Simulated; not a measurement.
# LiCd, PBE0: a self-consistent calculation at fixed positions

Program: an electronic-structure code (development build), plane waves with its own PAW datasets. The cell is a known structure type with other elements put in, at an estimated volume. It was generated, and needn't be a real material.

## Input

Lengths are in Å, energies in eV and positions fractional. Keys for the starting density, mixing and convergence are left out.

```yaml
crystal:
  lattice:
    - [3.244126, 0.0, 0.0]
    - [0.0, 3.244126, 0.0]
    - [0.0, 0.0, 3.244126]
  atoms:
    - { symbol: Li, position: [0.0, 0.0, 0.0] }
    - { symbol: Cd, position: [0.5, 0.5, 0.5] }
kpoints:
  mp_grid: { grid: [4, 4, 4], shift: [0, 0, 0] }
magnetization:
  spin_polarized: false
scf:
  occupations: { method: fermi_dirac, width: 0.02 }
hamiltonian:
  pseudopotentials: { kind: paw }
  xc: pbe0
basis:
  ecutwfc: 420
```

## Result

The hybrid ran on the mesh above. Its free energy and density were then corrected to a 6×6×6 mesh, by adding the change that a PBE run showed between the two meshes.

- Free energy: -8462.7288 eV per cell, -4231.3644 eV per atom (its zero depends on the PAW datasets)
- Valence electrons: 23
- k-points at the start of the run: 10
- Spin: not polarised

Electrons near each atom are the smooth valence density's integral over a sphere (radii in Å: Li 1.40, Cd 1.40). The spheres may overlap, only waves up to 11 Å⁻¹ are summed, and the values aren't ionic charges.

| Atom | Electrons |
|---|---|
| Li 1 | 2.84 |
| Cd 2 | 18.77 |

Long-wave Fourier components of the smooth valence density, as the integral over the cell of the density times exp(-iG·r), in electrons:

| h k l | d, Å | Re | Im |
|---|---|---|---|
| 0 0 1 | 3.244 | -12.2 | 0.00 |
| 0 1 0 | 3.244 | -12.2 | 0.00 |
| 1 0 0 | 3.244 | -12.2 | 0.00 |
| 0 1 1 | 2.294 | 12.3 | 0.00 |
| 0 1 -1 | 2.294 | 12.3 | 0.00 |
| 1 0 1 | 2.294 | 12.3 | 0.00 |
| 1 0 -1 | 2.294 | 12.3 | 0.00 |
| 1 1 0 | 2.294 | 12.3 | 0.00 |
| 1 -1 0 | 2.294 | 12.3 | 0.00 |
| 1 1 1 | 1.873 | -7.05 | 0.00 |
| 1 1 -1 | 1.873 | -7.05 | 0.00 |
| 1 -1 1 | 1.873 | -7.05 | 0.00 |
| 1 -1 -1 | 1.873 | -7.05 | 0.00 |
| 0 0 2 | 1.622 | 8.13 | 0.00 |

This state isn't known to be the ground state.
